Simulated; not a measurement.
# PrTi2As2, r2SCAN: a self-consistent calculation at fixed positions

Program: an electronic-structure code (development build), plane waves with its own PAW datasets. The cell is a known structure type with other elements put in, at an estimated volume. It was generated, and needn't be a real material.

## Input

Lengths are in Å, energies in eV and positions fractional. Keys for the starting density, mixing and convergence are left out.

```yaml
crystal:
  lattice:
    - [0.0, 3.96691833, 0.0]
    - [3.96691833, 0.0, 0.0]
    - [1.98345917, 1.98345917, -5.81155045]
  atoms:
    - { symbol: Pr, position: [0.0, 0.0, 0.0], spin: 2.0 }
    - { symbol: Ti, position: [0.75, 0.25, 0.5], spin: -1.0 }
    - { symbol: Ti, position: [0.25, 0.75, 0.5], spin: 1.0 }
    - { symbol: As, position: [0.36109, 0.36109, 0.27782] }
    - { symbol: As, position: [0.63891, 0.63891, 0.72218] }
kpoints:
  mp_grid: { grid: [5, 5, 3], shift: [0.0, 0.0, 0.0] }
magnetization:
  spin_polarized: true
scf:
  occupations: { method: fermi_dirac, width: 0.0132 }
hamiltonian:
  pseudopotentials: { kind: paw }
  xc: r2scan
basis:
  ecutwfc: 500
```

## Result

- Free energy: -21690.7820 eV per cell, -4338.1564 eV per atom (its zero depends on the PAW datasets)
- Energy extrapolated to zero smearing: -21690.7804 eV per cell
- Valence electrons: 67
- k-points at the start of the run: 38 (the crystal's symmetry wasn't imposed)
- Spin: collinear
- Total spin moment of the cell: about 3.0 μB

Electrons near each atom are the smooth valence density's integral over a sphere (radii in Å: Pr 1.40, Ti 1.40, As 1.40). The spheres may overlap, only waves up to 11 Å⁻¹ are summed, and the values aren't ionic charges. The spin moments are the program's own, from other spheres that don't overlap.

| Atom | Electrons | Spin moment, μB |
|---|---|---|
| Pr 1 | 10.45 | 2.36 |
| Ti 2 | 11.53 | 0.10 |
| Ti 3 | 11.53 | 0.10 |
| As 4 | 14.73 | -0.02 |
| As 5 | 14.73 | -0.02 |

Long-wave Fourier components of the smooth valence density, as its integral over the cell times exp(-iG·r), in electrons:

| h k l | d, Å | Re | Im |
|---|---|---|---|
| 0 0 1 | 5.812 | -15.3 | 0.00 |
| 0 1 1 | 3.754 | -7.40 | 0.00 |
| 1 0 1 | 3.754 | -7.41 | 0.00 |
| 0 1 0 | 3.754 | -7.40 | 0.00 |
| 1 0 0 | 3.754 | -7.41 | 0.00 |
| 0 0 2 | 2.906 | 1.09 | 0.00 |
| 1 1 1 | 2.805 | 10.6 | 0.00 |
| 1 -1 0 | 2.805 | 10.6 | 0.00 |
| 0 1 2 | 2.772 | 21.6 | 0.00 |
| 1 0 2 | 2.772 | 21.6 | 0.00 |
| 0 1 -1 | 2.772 | 21.6 | 0.00 |
| 1 0 -1 | 2.772 | 21.6 | 0.00 |
| 1 1 2 | 2.526 | 13.7 | 0.00 |
| 1 -1 1 | 2.526 | 13.7 | 0.00 |

This state isn't known to be the ground state. An open f shell has many self-consistent states, and a run often ends in a higher one.
